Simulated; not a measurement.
# HfSi2, PBE: a self-consistent calculation at fixed positions

Program: an electronic-structure code (development build), plane waves with its own PAW datasets. The cell is a known structure type with other elements put in, at an estimated volume. It was generated, and needn't be a real material.

## Input

Lengths are in Å, energies in eV and positions fractional. Keys for the starting density, mixing and convergence are left out.

```yaml
crystal:
  lattice:
    - [-2.278515, 2.459129, 0.0]
    - [2.278515, 0.0, 4.671265]
    - [2.278515, 2.459129, 0.0]
  atoms:
    - { symbol: Hf, position: [0.0, 0.0, 0.0] }
    - { symbol: Si, position: [0.322, 0.644, 0.678] }
    - { symbol: Si, position: [0.678, 0.356, 0.322] }
kpoints:
  mp_grid: { grid: [6, 4, 6], shift: [0.0, 0.5, 0.0] }
magnetization:
  spin_polarized: false
scf:
  occupations: { method: fermi_dirac }
  lower_state_search: "off"
hamiltonian:
  pseudopotentials: { kind: paw }
  xc: pbe
basis:
  ecutwfc: 420
```

## Result

- Free energy: -16993.7953 eV per cell, -5664.5984 eV per atom (its zero depends on the PAW datasets)
- Energy extrapolated to zero smearing: -16993.7635 eV per cell
- Valence electrons: 34
- k-points at the start of the run: 42
- Spin: not polarised

Electrons near each atom are the smooth valence density's integral over a sphere (radii in Å: Hf 1.40, Si 1.40). The spheres may overlap, only waves up to 11 Å⁻¹ are summed, and the values aren't ionic charges.

| Atom | Electrons |
|---|---|
| Hf 1 | 23.99 |
| Si 2 | 3.31 |
| Si 3 | 3.31 |

Long-wave Fourier components of the smooth valence density, as its integral over the cell times exp(-iG·r), in electrons:

| h k l | d, Å | Re | Im |
|---|---|---|---|
| 0 1 0 | 4.671 | 18.6 | 0.00 |
| 0 0 1 | 3.147 | 16.8 | 0.00 |
| 0 1 1 | 3.147 | 16.8 | 0.00 |
| 1 0 0 | 3.147 | 16.8 | 0.00 |
| 1 -1 0 | 3.147 | 16.8 | 0.00 |
| 1 0 1 | 2.459 | 15.8 | 0.00 |
| 0 2 0 | 2.336 | 14.0 | 0.00 |
| 0 1 -1 | 2.279 | 14.4 | 0.00 |
| 0 2 1 | 2.279 | 14.4 | 0.00 |
| 1 1 0 | 2.279 | 14.4 | 0.00 |
| 1 -2 0 | 2.279 | 14.4 | 0.00 |
| 1 -1 -1 | 2.279 | 14.3 | 0.00 |
| 1 1 1 | 2.176 | 13.0 | 0.00 |
| 1 -1 1 | 2.176 | 13.0 | 0.00 |

This state isn't known to be the ground state.
